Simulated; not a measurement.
# Rb2I6Pt, PBEsol: a self-consistent calculation at fixed positions

Program: an electronic-structure code (development build), plane waves with its own PAW datasets. The cell is strained, with displaced atoms. It was generated, and needn't be a real material.

## Input

Lengths are in Å, energies in eV and positions fractional. Keys for the starting density, mixing and convergence are left out.

```yaml
crystal:
  lattice:
    - [0.015856, 5.602053, 5.613331]
    - [5.619078, 0.005934, 5.623252]
    - [5.614373, 5.607269, 0.01064]
  atoms:
    - { symbol: Rb, position: [0.255435, 0.251123, 0.249656] }
    - { symbol: Rb, position: [0.746764, 0.756224, 0.762963] }
    - { symbol: I, position: [0.241916, 0.248454, 0.748969] }
    - { symbol: I, position: [0.750309, 0.767762, 0.23676] }
    - { symbol: I, position: [0.753628, 0.229305, 0.254434] }
    - { symbol: I, position: [0.256426, 0.739172, 0.765592] }
    - { symbol: I, position: [0.231433, 0.773574, 0.234974] }
    - { symbol: I, position: [0.773083, 0.240051, 0.749467] }
    - { symbol: Pt, position: [0.003205, 0.991859, 0.987446] }
kpoints:
  mp_grid: { grid: [3, 3, 3], shift: [0.5, 0.0, 0.0] }
magnetization:
  spin_polarized: false
scf:
  occupations: { method: fermi_dirac }
  lower_state_search: "off"
hamiltonian:
  pseudopotentials: { kind: paw }
  xc: pbesol
basis:
  ecutwfc: 420
```

## Result

- Free energy: -63418.3522 eV per cell, -7046.4836 eV per atom (its zero depends on the PAW datasets)
- Energy extrapolated to zero smearing: -63418.3325 eV per cell
- Valence electrons: 138
- k-points at the start of the run: 14
- Spin: not polarised

Electrons near each atom are the smooth valence density's integral over a sphere (radii in Å: Rb 1.40, I 1.40, Pt 1.40). The spheres may overlap, only waves up to 11 Å⁻¹ are summed, and the values aren't ionic charges.

| Atom | Electrons |
|---|---|
| Rb 1 | 7.43 |
| Rb 2 | 7.43 |
| I 3 | 15.06 |
| I 4 | 15.08 |
| I 5 | 15.05 |
| I 6 | 15.08 |
| I 7 | 15.09 |
| I 8 | 15.11 |
| Pt 9 | 16.93 |

Long-wave Fourier components of the smooth valence density, as the integral over the cell of the density times exp(-iG·r), in electrons:

| h k l | d, Å | Re | Im |
|---|---|---|---|
| 1 1 1 | 6.488 | 21.3 | 1.76 |
| 0 1 0 | 6.479 | 22.1 | 0.65 |
| 0 0 1 | 6.471 | 20.1 | 1.26 |
| 1 0 0 | 6.463 | 20.0 | -0.34 |
| 1 1 0 | 5.613 | 30.2 | 1.95 |
| 0 1 1 | 5.609 | 30.2 | 1.83 |
| 1 0 1 | 5.602 | 30.4 | -0.16 |
| 1 2 1 | 3.975 | -0.51 | -1.88 |
| 1 1 2 | 3.967 | -0.69 | 3.27 |
| 2 1 1 | 3.965 | -0.27 | -0.83 |
| 0 1 -1 | 3.965 | -0.40 | 8.37 |
| 1 0 -1 | 3.960 | -0.85 | -2.77 |
| 1 -1 0 | 3.960 | 0.09 | 3.62 |
| 2 2 1 | 3.388 | 13.7 | 1.73 |

This state isn't known to be the ground state.
